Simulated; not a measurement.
# Zr2I6, Hartree-Fock: a self-consistent calculation at fixed positions

Program: an electronic-structure code (development build), plane waves with its own PAW datasets. The cell is strained, with displaced atoms. It was generated, and needn't be a real material.

## Input

Lengths are in Å, energies in eV and positions fractional. Keys for the starting density, mixing and convergence are left out.

```yaml
crystal:
  lattice:
    - [3.667347, 6.336041, -0.029616]
    - [-3.719684, 6.366258, 0.031921]
    - [-0.056359, 0.001219, 6.797857]
  atoms:
    - { symbol: Zr, position: [0.95176, 0.052826, 0.011967] }
    - { symbol: Zr, position: [0.983096, 0.006548, 0.442527] }
    - { symbol: I, position: [0.317821, 0.674278, 0.313013] }
    - { symbol: I, position: [0.31921, 0.043259, 0.692799] }
    - { symbol: I, position: [0.056018, 0.321412, 0.291054] }
    - { symbol: I, position: [0.671309, 0.340236, 0.717155] }
    - { symbol: I, position: [0.663151, 0.016941, 0.265302] }
    - { symbol: I, position: [0.960708, 0.695126, 0.74804] }
kpoints:
  mp_grid: { grid: [2, 2, 2], shift: [0, 0, 0] }
magnetization:
  spin_polarized: false
scf:
  occupations: { method: gaussian, width: 0.1147 }
hamiltonian:
  pseudopotentials: { kind: paw }
  xc: hf
basis:
  ecutwfc: 420
```

## Result

The hybrid ran on the mesh above. Its free energy and density were then corrected to a 3×3×3 mesh, by adding the change that a PBE run showed between the two meshes.

- Free energy: -52984.2353 eV per cell, -6623.0294 eV per atom (its zero depends on the PAW datasets)
- Valence electrons: 126
- k-points at the start of the run: 8
- Spin: not polarised

Electrons near each atom are the smooth valence density's integral over a sphere (radii in Å: Zr 1.40, I 1.40). The spheres may overlap, only waves up to 11 Å⁻¹ are summed, and the values aren't ionic charges.

| Atom | Electrons |
|---|---|
| Zr 1 | 9.62 |
| Zr 2 | 9.83 |
| I 3 | 15.20 |
| I 4 | 15.14 |
| I 5 | 15.16 |
| I 6 | 15.17 |
| I 7 | 15.25 |
| I 8 | 15.12 |

Long-wave Fourier components of the smooth valence density, as the integral over the cell of the density times exp(-iG·r), in electrons:

| h k l | d, Å | Re | Im |
|---|---|---|---|
| 0 0 1 | 6.797 | -19.1 | -3.60 |
| 0 1 0 | 6.408 | 21.8 | -7.82 |
| 1 0 0 | 6.362 | 20.1 | 1.11 |
| 1 1 0 | 6.351 | 14.0 | 4.08 |
| 0 1 1 | 4.697 | -1.09 | -5.44 |
| 1 0 -1 | 4.678 | 10.0 | 10.7 |
| 1 1 1 | 4.641 | 1.84 | 0.23 |
| 1 1 -1 | 4.640 | -4.47 | 7.62 |
| 0 1 -1 | 4.629 | 0.15 | 4.72 |
| 1 0 1 | 4.612 | -4.38 | 5.86 |
| 1 -1 0 | 3.693 | -11.7 | 2.06 |
| 1 2 0 | 3.686 | -23.6 | 4.63 |
| 2 1 0 | 3.660 | -26.3 | 7.01 |
| 0 0 2 | 3.399 | -47.5 | 6.79 |

This state isn't known to be the ground state.
